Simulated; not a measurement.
# Sc2SbMnO6, r2SCAN with spin-orbit coupling: a self-consistent calculation at fixed positions

Program: an electronic-structure code (development build), plane waves with its own PAW datasets. The cell is a known structure type with other elements put in, at an estimated volume. It was generated, and needn't be a real material.

## Input

Lengths are in Å, energies in eV and positions fractional. Keys for the starting density, mixing and convergence are left out.

```yaml
crystal:
  lattice:
    - [0.0, 5.208489, 0.0]
    - [5.208489, 0.0, 0.0]
    - [2.604245, 2.604245, -3.788549]
  atoms:
    - { symbol: Sc, position: [0.258, 0.758, 0.484] }
    - { symbol: Sc, position: [0.758, 0.258, 0.484] }
    - { symbol: Sb, position: [0.001, 0.001, 0.998] }
    - { symbol: Mn, position: [0.496, 0.496, 0.008] }
    - { symbol: O, position: [0.767, 0.767, 0.466] }
    - { symbol: O, position: [0.232, 0.232, 0.536] }
    - { symbol: O, position: [0.263, 0.263, 0.956] }
    - { symbol: O, position: [0.263, 0.781, 0.956] }
    - { symbol: O, position: [0.781, 0.781, 0.956] }
    - { symbol: O, position: [0.781, 0.263, 0.956] }
kpoints:
  mp_grid: { grid: [4, 4, 5], shift: [0.5, 0.5, 0.5] }
magnetization:
  noncollinear: true
  spin_orbit: true
scf:
  occupations: { method: fermi_dirac }
hamiltonian:
  pseudopotentials: { kind: paw_fr }
  xc: r2scan
basis:
  ecutwfc: 500
```

## Result

- Free energy: -18081.3434 eV per cell, -1808.1343 eV per atom (its zero depends on the PAW datasets)
- Energy extrapolated to zero smearing: -18081.2577 eV per cell
- Valence electrons: 88
- k-points at the start of the run: 26
- Spin: spinor wavefunctions, with every site's spin moment under 0.01 μB

Electrons near each atom are the smooth valence density's integral over a sphere (radii in Å: Sc 1.40, Sb 1.40, Mn 1.40, O 0.95). The spheres may overlap, only waves up to 11 Å⁻¹ are summed, and the values aren't ionic charges.

| Atom | Electrons |
|---|---|
| Sc 1 | 9.24 |
| Sc 2 | 9.24 |
| Sb 3 | 16.55 |
| Mn 4 | 15.67 |
| O 5 | 5.92 |
| O 6 | 5.97 |
| O 7 | 5.95 |
| O 8 | 5.95 |
| O 9 | 5.95 |
| O 10 | 5.95 |

Long-wave Fourier components of the smooth valence density, as its integral over the cell times exp(-iG·r), in electrons:

| h k l | d, Å | Re | Im |
|---|---|---|---|
| 0 1 1 | 4.292 | 1.07 | 0.59 |
| 1 0 1 | 4.292 | 1.07 | 0.59 |
| 0 1 0 | 4.292 | 1.06 | -0.59 |
| 1 0 0 | 4.292 | 1.06 | -0.59 |
| 0 0 1 | 3.788 | 17.0 | 3.71 |
| 1 1 1 | 3.683 | 17.3 | 0.00 |
| 1 -1 0 | 3.683 | 17.3 | 0.00 |
| 1 1 0 | 2.641 | 20.5 | -0.74 |
| 1 1 2 | 2.641 | 20.5 | 0.74 |
| 1 -1 1 | 2.641 | 20.5 | 0.74 |
| 1 -1 -1 | 2.641 | 20.5 | -0.74 |
| 0 2 1 | 2.604 | 20.2 | 0.00 |
| 2 0 1 | 2.604 | 20.2 | 0.00 |
| 0 1 2 | 2.273 | -3.23 | 1.14 |

A later search on this cell and these settings reached a state 112 meV per atom lower, so the state above isn't the ground state.
